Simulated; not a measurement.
# Cu5Zr, r2SCAN with spin-orbit coupling: a self-consistent calculation at fixed positions

Program: an electronic-structure code (development build), plane waves with its own PAW datasets. The cell is a known structure type with other elements put in, then strained and with its atoms displaced. It was generated, and needn't be a real material.

## Input

Lengths are in Å, energies in eV and positions fractional. Keys for the starting density, mixing and convergence are left out.

```yaml
crystal:
  lattice:
    - [2.431033, 4.339686, 0.069098]
    - [-2.542778, 4.404202, 0.079349]
    - [-0.008071, 0.067484, 3.994179]
  atoms:
    - { symbol: Cu, position: [0.524464, 0.479351, 0.542263], spin: 1, spin_axis: [-0.00202, 0.01689, 0.99986] }
    - { symbol: Cu, position: [0.469918, 0.009984, 0.522095], spin: 1, spin_axis: [-0.00202, 0.01689, 0.99986] }
    - { symbol: Cu, position: [0.001363, 0.508922, 0.537318], spin: 1, spin_axis: [-0.00202, 0.01689, 0.99986] }
    - { symbol: Zr, position: [0.98707, 0.019515, 0.021135] }
    - { symbol: Cu, position: [0.356797, 0.320473, 0.986769], spin: 1, spin_axis: [-0.00202, 0.01689, 0.99986] }
    - { symbol: Cu, position: [0.67337, 0.673947, 0.015321], spin: 1, spin_axis: [-0.00202, 0.01689, 0.99986] }
kpoints:
  mp_grid: { grid: [4, 4, 5], shift: [0.0, 0.0, 0.5] }
magnetization:
  noncollinear: true
  spin_orbit: true
scf:
  occupations: { method: methfessel_paxton, width: 0.1495 }
hamiltonian:
  pseudopotentials: { kind: paw_fr }
  xc: r2scan
basis:
  ecutwfc: 500
```

## Result

- Free energy: -37337.5337 eV per cell, -6222.9223 eV per atom (its zero depends on the PAW datasets)
- Energy extrapolated to zero smearing: -37337.5320 eV per cell
- Valence electrons: 107
- k-points at the start of the run: 80
- Spin: spinor wavefunctions
- Total spin moment of the cell: about (0.0, 0.0, 0.1) μB

Electrons near each atom are the smooth valence density's integral over a sphere (radii in Å: Cu 1.40, Zr 1.40). The spheres may overlap, only waves up to 11 Å⁻¹ are summed, and the values aren't ionic charges. The spin moments are the program's own, under a smooth weight round each atom that overlaps its neighbours', so an atom can show some of a neighbour's spin and they needn't add up to the total.

| Atom | Electrons | Spin moment (x, y, z), μB |
|---|---|---|
| Cu 1 | 18.86 | 0.00, 0.00, 0.01 |
| Cu 2 | 18.81 | 0.00, 0.00, 0.01 |
| Cu 3 | 18.80 | 0.00, 0.00, 0.01 |
| Zr 4 | 9.75 | 0.00, 0.00, 0.03 |
| Cu 5 | 18.88 | 0.00, 0.00, 0.01 |
| Cu 6 | 18.81 | 0.00, 0.00, 0.01 |

Long-wave Fourier components of the smooth valence density, as its integral over the cell times exp(-iG·r), in electrons:

| h k l | d, Å | Re | Im |
|---|---|---|---|
| 0 1 0 | 4.370 | -23.1 | -3.55 |
| 1 1 0 | 4.369 | -25.1 | -0.46 |
| 1 0 0 | 4.275 | -25.9 | 1.66 |
| 0 0 1 | 3.992 | -7.59 | 9.07 |
| 1 1 1 | 2.998 | 3.26 | 0.12 |
| 0 1 1 | 2.977 | 9.13 | -4.81 |
| 1 0 1 | 2.938 | 5.79 | -0.58 |
| 0 1 -1 | 2.919 | 3.64 | 6.71 |
| 1 1 -1 | 2.899 | 7.29 | 4.13 |
| 1 0 -1 | 2.898 | 1.61 | 5.77 |
| 1 2 0 | 2.542 | 17.8 | -6.24 |
| 1 -1 0 | 2.486 | 17.1 | -9.66 |
| 2 1 0 | 2.486 | 16.8 | 3.05 |
| 0 2 0 | 2.185 | 24.7 | -1.18 |

This state isn't known to be the ground state.
